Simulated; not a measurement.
# PTi, PBE: a self-consistent calculation at fixed positions

Program: an electronic-structure code (development build), plane waves with its own PAW datasets. The cell is a known structure type with other elements put in, at an estimated volume. It was generated, and needn't be a real material.

## Input

Lengths are in Å, energies in eV and positions fractional. Keys for the starting density, mixing and convergence are left out.

```yaml
crystal:
  lattice:
    - [3.18371595, 0.0, 0.0]
    - [0.0, 3.18371595, 0.0]
    - [0.0, 0.0, 3.18371595]
  atoms:
    - { symbol: P, position: [0.0, 0.0, 0.0] }
    - { symbol: Ti, position: [0.5, 0.5, 0.5], spin: 1, spin_axis: [1.0, 0.0, 0.0] }
kpoints:
  mp_grid: { grid: [6, 6, 6], shift: [0.0, 0.0, 0.0] }
magnetization:
  noncollinear: true
  spin_orbit: false
  spin_spiral: { q: [-0.175, 0.014, -0.48] }
scf:
  occupations: { method: methfessel_paxton, width: 0.0106 }
hamiltonian:
  pseudopotentials: { kind: paw }
  xc: pbe
basis:
  ecutwfc: 420
```

## Result

- Free energy: -3256.7125 eV per cell, -1628.3562 eV per atom (its zero depends on the PAW datasets)
- Energy extrapolated to zero smearing: -3256.7125 eV per cell
- Valence electrons: 17
- k-points at the start of the run: 112
- Spin: spinor wavefunctions, with every site's spin moment under 0.01 μB

Electrons near each atom are the smooth valence density's integral over a sphere (radii in Å: P 1.39, Ti 1.40). The spheres may overlap, only waves up to 11 Å⁻¹ are summed, and the values aren't ionic charges.

| Atom | Electrons |
|---|---|
| P 1 | 4.55 |
| Ti 2 | 10.80 |

Long-wave Fourier components of the smooth valence density, as its integral over the cell times exp(-iG·r), in electrons:

| h k l | d, Å | Re | Im |
|---|---|---|---|
| 0 0 1 | 3.184 | -5.58 | 0.00 |
| 0 1 0 | 3.184 | -5.59 | 0.00 |
| 1 0 0 | 3.184 | -5.58 | 0.00 |
| 0 1 1 | 2.251 | 6.21 | 0.00 |
| 0 1 -1 | 2.251 | 6.21 | 0.00 |
| 1 0 1 | 2.251 | 6.20 | 0.00 |
| 1 0 -1 | 2.251 | 6.20 | 0.00 |
| 1 1 0 | 2.251 | 6.21 | 0.00 |
| 1 -1 0 | 2.251 | 6.21 | 0.00 |
| 1 1 1 | 1.838 | -4.23 | 0.00 |
| 1 1 -1 | 1.838 | -4.23 | 0.00 |
| 1 -1 1 | 1.838 | -4.23 | 0.00 |
| 1 -1 -1 | 1.838 | -4.23 | 0.00 |
| 0 0 2 | 1.592 | 3.27 | 0.00 |

This state isn't known to be the ground state.
